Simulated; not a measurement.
# OsY, r2SCAN +U: a self-consistent calculation at fixed positions

Program: an electronic-structure code (development build), plane waves with its own PAW datasets. The cell is a known structure type with other elements put in, then strained and with its atoms displaced. It was generated, and needn't be a real material.

## Input

Lengths are in Å, energies in eV and positions fractional. Keys for the starting density, mixing and convergence are left out.

```yaml
crystal:
  lattice:
    - [3.231055, -0.04756, -0.021241]
    - [-0.04756, 3.509165, 0.052405]
    - [-0.021241, 0.052405, 3.534793]
  atoms:
    - { symbol: Os, position: [0.021763, 0.983624, 0.006122] }
    - { symbol: "Y", position: [0.497917, 0.492284, 0.501997] }
kpoints:
  mp_grid: { grid: [6, 5, 5], shift: [0.0, 0.5, 0.0] }
magnetization:
  spin_polarized: false
scf:
  occupations: { method: fermi_dirac }
  lower_state_search: "off"
hamiltonian:
  pseudopotentials: { kind: paw }
  xc: r2scan
  hubbard:
    projectors: all-electron-ortho-atomic
    sites: [{ species: "Y", l: d, u_eff: 3.53 }]
basis:
  ecutwfc: 500
```

## Result

- Free energy: -15254.3604 eV per cell, -7627.1802 eV per atom (its zero depends on the PAW datasets)
- Energy extrapolated to zero smearing: -15254.3333 eV per cell
- Valence electrons: 27
- k-points at the start of the run: 76
- Spin: not polarised

Electrons near each atom are the smooth valence density's integral over a sphere (radii in Å: Os 1.40, Y 1.40). The spheres may overlap, only waves up to 11 Å⁻¹ are summed, and the values aren't ionic charges.

| Atom | Electrons |
|---|---|
| Os 1 | 14.87 |
| Y 2 | 9.01 |

Eigenvalues of the Hubbard occupation matrices (for one spin):

- Y 2 4d: 0.16 0.17 0.21 0.23 0.25

Long-wave Fourier components of the smooth valence density, as its integral over the cell times exp(-iG·r), in electrons:

| h k l | d, Å | Re | Im |
|---|---|---|---|
| 0 0 1 | 3.533 | 4.41 | -0.34 |
| 0 1 0 | 3.507 | 4.42 | 0.80 |
| 1 0 0 | 3.230 | 4.06 | -1.43 |
| 0 1 1 | 2.527 | 11.6 | 0.63 |
| 0 1 -1 | 2.453 | 11.1 | 1.25 |
| 1 -1 0 | 2.410 | 10.7 | -1.81 |
| 1 0 -1 | 2.398 | 10.8 | -0.58 |
| 1 0 1 | 2.370 | 10.5 | -1.18 |
| 1 1 0 | 2.343 | 10.4 | 0.00 |
| 1 -1 -1 | 2.018 | 2.14 | -0.96 |
| 1 -1 1 | 1.964 | 1.94 | -1.21 |
| 1 1 1 | 1.963 | 2.12 | -0.49 |
| 1 1 -1 | 1.943 | 2.08 | -0.18 |
| 0 0 2 | 1.767 | 5.98 | -0.35 |

This state isn't known to be the ground state.
